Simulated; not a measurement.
# Ag6I2S2, PBE: a self-consistent calculation at fixed positions

Program: an electronic-structure code (development build), plane waves with its own PAW datasets. The cell is strained, with displaced atoms. It was generated, and needn't be a real material.

## Input

Lengths are in Å, energies in eV and positions fractional. Keys for the starting density, mixing and convergence are left out.

```yaml
crystal:
  lattice:
    - [4.923175, -0.017364, -4.921129]
    - [-0.015781, 4.915516, 0.001582]
    - [4.90337, -0.014199, 4.901324]
  atoms:
    - { symbol: Ag, position: [0.254263, 0.393733, 0.261931] }
    - { symbol: Ag, position: [0.74509, 0.410677, 0.770559] }
    - { symbol: Ag, position: [0.313898, 0.514378, 0.715126] }
    - { symbol: Ag, position: [0.804597, 0.519632, 0.208212] }
    - { symbol: Ag, position: [0.445759, 0.008501, 0.961631] }
    - { symbol: Ag, position: [0.95345, 0.018456, 0.456564] }
    - { symbol: I, position: [0.996552, 0.003793, 0.994365] }
    - { symbol: I, position: [0.505321, 0.014273, 0.499336] }
    - { symbol: S, position: [0.995623, 0.532221, 0.536563] }
    - { symbol: S, position: [0.49214, 0.521387, 0.035991] }
kpoints:
  mp_grid: { grid: [3, 4, 3], shift: [0.5, 0.5, 0.5] }
magnetization:
  spin_polarized: false
scf:
  occupations: { method: fermi_dirac }
  lower_state_search: "off"
hamiltonian:
  pseudopotentials: { kind: paw }
  xc: pbe
basis:
  ecutwfc: 420
```

## Result

- Free energy: -62373.9681 eV per cell, -6237.3968 eV per atom (its zero depends on the PAW datasets)
- Energy extrapolated to zero smearing: -62373.9679 eV per cell
- Valence electrons: 160
- k-points at the start of the run: 18
- Spin: not polarised

Electrons near each atom are the smooth valence density's integral over a sphere (radii in Å: Ag 1.40, I 1.40, S 1.32). The spheres may overlap, only waves up to 11 Å⁻¹ are summed, and the values aren't ionic charges.

| Atom | Electrons |
|---|---|
| Ag 1 | 18.01 |
| Ag 2 | 17.98 |
| Ag 3 | 17.96 |
| Ag 4 | 17.96 |
| Ag 5 | 17.97 |
| Ag 6 | 17.97 |
| I 7 | 15.05 |
| I 8 | 15.05 |
| S 9 | 5.38 |
| S 10 | 5.47 |

Long-wave Fourier components of the smooth valence density, as its integral over the cell times exp(-iG·r), in electrons:

| h k l | d, Å | Re | Im |
|---|---|---|---|
| 1 0 0 | 6.961 | -1.67 | 0.29 |
| 0 0 1 | 6.933 | 1.80 | 0.04 |
| 0 1 0 | 4.915 | -7.55 | -17.8 |
| 1 0 1 | 4.913 | -8.46 | -16.4 |
| 1 0 -1 | 4.911 | -7.58 | 16.9 |
| 1 -1 0 | 4.025 | 3.27 | -1.89 |
| 0 1 -1 | 4.018 | 0.03 | 2.42 |
| 1 1 0 | 4.006 | 0.27 | -0.37 |
| 0 1 1 | 4.002 | -2.38 | 0.20 |
| 1 -1 1 | 3.486 | 0.43 | -33.0 |
| 2 0 0 | 3.481 | 3.38 | 35.3 |
| 1 -1 -1 | 3.475 | 1.27 | -0.49 |
| 1 1 -1 | 3.473 | 1.32 | -37.1 |
| 0 0 2 | 3.466 | 0.89 | 4.41 |

This state isn't known to be the ground state.
